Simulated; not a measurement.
# RbCd4As3, PBE: a self-consistent calculation at fixed positions

Program: an electronic-structure code (development build), plane waves with its own PAW datasets. The cell matches entry 4326073 of the Crystallography Open Database, at 1.007 times its volume per atom.

## Input

Lengths are in Å, energies in eV and positions fractional. Keys for the starting density, mixing and convergence are left out.

```yaml
crystal:
  lattice:
    - [4.486075, 0.0, 0.0]
    - [-2.243037, 3.885058, 0.0]
    - [-2.243037, 1.295019, 12.345256]
  atoms:
    - { symbol: Rb, position: [0.5, 0.5, 0.5] }
    - { symbol: Cd, position: [0.08647, 0.91353, 0.25941] }
    - { symbol: Cd, position: [0.91353, 0.08647, 0.74059] }
    - { symbol: Cd, position: [0.30242, 0.69758, 0.90726] }
    - { symbol: Cd, position: [0.69758, 0.30242, 0.09274] }
    - { symbol: As, position: [0.231, 0.769, 0.693] }
    - { symbol: As, position: [0.769, 0.231, 0.307] }
    - { symbol: As, position: [0.0, 0.0, 0.0] }
kpoints:
  mp_grid: { grid: [5, 5, 2], shift: [0.0, 0.0, 0.0] }
magnetization:
  spin_polarized: false
scf:
  occupations: { method: fermi_dirac }
  lower_state_search: "off"
hamiltonian:
  pseudopotentials: { kind: paw }
  xc: pbe
basis:
  ecutwfc: 420
```

## Result

- Free energy: -50855.4488 eV per cell, -6356.9311 eV per atom (its zero depends on the PAW datasets)
- Energy extrapolated to zero smearing: -50855.4366 eV per cell
- Valence electrons: 134
- k-points at the start of the run: 18
- Spin: not polarised

Electrons near each atom are the smooth valence density's integral over a sphere (radii in Å: Rb 1.40, Cd 1.40, As 1.40). The spheres may overlap, only waves up to 11 Å⁻¹ are summed, and the values aren't ionic charges.

| Atom | Electrons |
|---|---|
| Rb 1 | 7.46 |
| Cd 2 | 18.76 |
| Cd 3 | 18.76 |
| Cd 4 | 18.71 |
| Cd 5 | 18.71 |
| As 6 | 14.11 |
| As 7 | 14.11 |
| As 8 | 14.02 |

Long-wave Fourier components of the smooth valence density, as its integral over the cell times exp(-iG·r), in electrons:

| h k l | d, Å | Re | Im |
|---|---|---|---|
| 0 0 1 | 12.345 | 26.1 | 0.00 |
| 0 0 2 | 6.173 | -21.3 | 0.00 |
| 0 0 3 | 4.115 | 27.4 | 0.00 |
| 0 1 0 | 3.864 | 25.4 | 0.00 |
| 1 -1 -1 | 3.864 | 25.4 | 0.00 |
| 1 0 0 | 3.864 | 25.4 | 0.00 |
| 0 1 1 | 3.802 | -15.6 | 0.00 |
| 1 0 -1 | 3.802 | -15.6 | 0.00 |
| 1 -1 0 | 3.802 | -15.6 | 0.00 |
| 0 1 -1 | 3.583 | 26.8 | 0.00 |
| 1 0 1 | 3.583 | 26.8 | 0.00 |
| 1 -1 -2 | 3.583 | 26.8 | 0.00 |
| 0 1 2 | 3.441 | -37.3 | 0.00 |
| 1 0 -2 | 3.441 | -37.3 | 0.00 |

This state isn't known to be the ground state.
